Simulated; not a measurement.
# AuF2Cl, a composed functional: a self-consistent calculation at fixed positions

Program: an electronic-structure code (development build), plane waves with its own PAW datasets. The system is an isolated atom, molecule or cluster in a periodic box.

## Input

Lengths are in Å, energies in eV and positions fractional. Keys for the starting density, mixing and convergence are left out.

```yaml
crystal:
  lattice:
    - [11.033515, 0.0, 0.0]
    - [0.0, 11.033515, 0.0]
    - [0.0, 0.0, 11.033515]
  atoms:
    - { symbol: Au, position: [0.5, 0.5, 0.5], spin: 2.0 }
    - { symbol: F, position: [0.669774859, 0.5, 0.5], spin: 0.0 }
    - { symbol: F, position: [0.41511257, 0.647029341, 0.5], spin: 0.0 }
    - { symbol: Cl, position: [0.402299183, 0.330777221, 0.5], spin: 0.0 }
kpoints:
  mp_grid: { grid: [1, 1, 1], shift: [0, 0, 0] }
magnetization:
  spin_polarized: true
scf:
  occupations: { method: fermi_dirac }
hamiltonian:
  pseudopotentials: { kind: paw }
  xc: { preset: r2scan0, exx: 0.322 }
basis:
  ecutwfc: 500
```

## Result

- Free energy: -15856.0987 eV per cell, -3964.0247 eV per atom (its zero depends on the PAW datasets)
- Energy extrapolated to zero smearing: -15856.0987 eV per cell
- Valence electrons: 40
- k-points at the start of the run: 1
- Spin: collinear
- Total spin moment of the cell: about 2.0 μB

Electrons near each atom are the smooth valence density's integral over a sphere (radii in Å: Au 1.40, F 0.96, Cl 1.28). The spheres may overlap, only waves up to 11 Å⁻¹ are summed, and the values aren't ionic charges. The spin moments are the program's own, from other spheres that don't overlap.

| Atom | Electrons | Spin moment, μB |
|---|---|---|
| Au 1 | 18.18 | 0.75 |
| F 2 | 6.72 | 0.31 |
| F 3 | 6.72 | 0.31 |
| Cl 4 | 6.27 | 0.30 |

Long-wave Fourier components of the smooth valence density, as its integral over the cell times exp(-iG·r), in electrons:

| h k l | d, Å | Re | Im |
|---|---|---|---|
| 0 0 1 | 11.034 | -38.6 | 0.00 |
| 0 1 0 | 11.034 | -32.4 | -0.24 |
| 1 0 0 | 11.034 | -32.7 | -1.28 |
| 0 1 1 | 7.802 | 31.3 | 0.04 |
| 0 1 -1 | 7.802 | 31.3 | 0.04 |
| 1 0 1 | 7.802 | 31.6 | 1.12 |
| 1 0 -1 | 7.802 | 31.6 | 1.12 |
| 1 1 0 | 7.802 | 26.2 | -2.31 |
| 1 -1 0 | 7.802 | 26.9 | -1.96 |
| 1 1 1 | 6.370 | -25.4 | 2.47 |
| 1 1 -1 | 6.370 | -25.4 | 2.47 |
| 1 -1 1 | 6.370 | -25.9 | 1.82 |
| 1 -1 -1 | 6.370 | -25.9 | 1.82 |
| 0 0 2 | 5.517 | 34.8 | 0.00 |

This state isn't known to be the ground state.
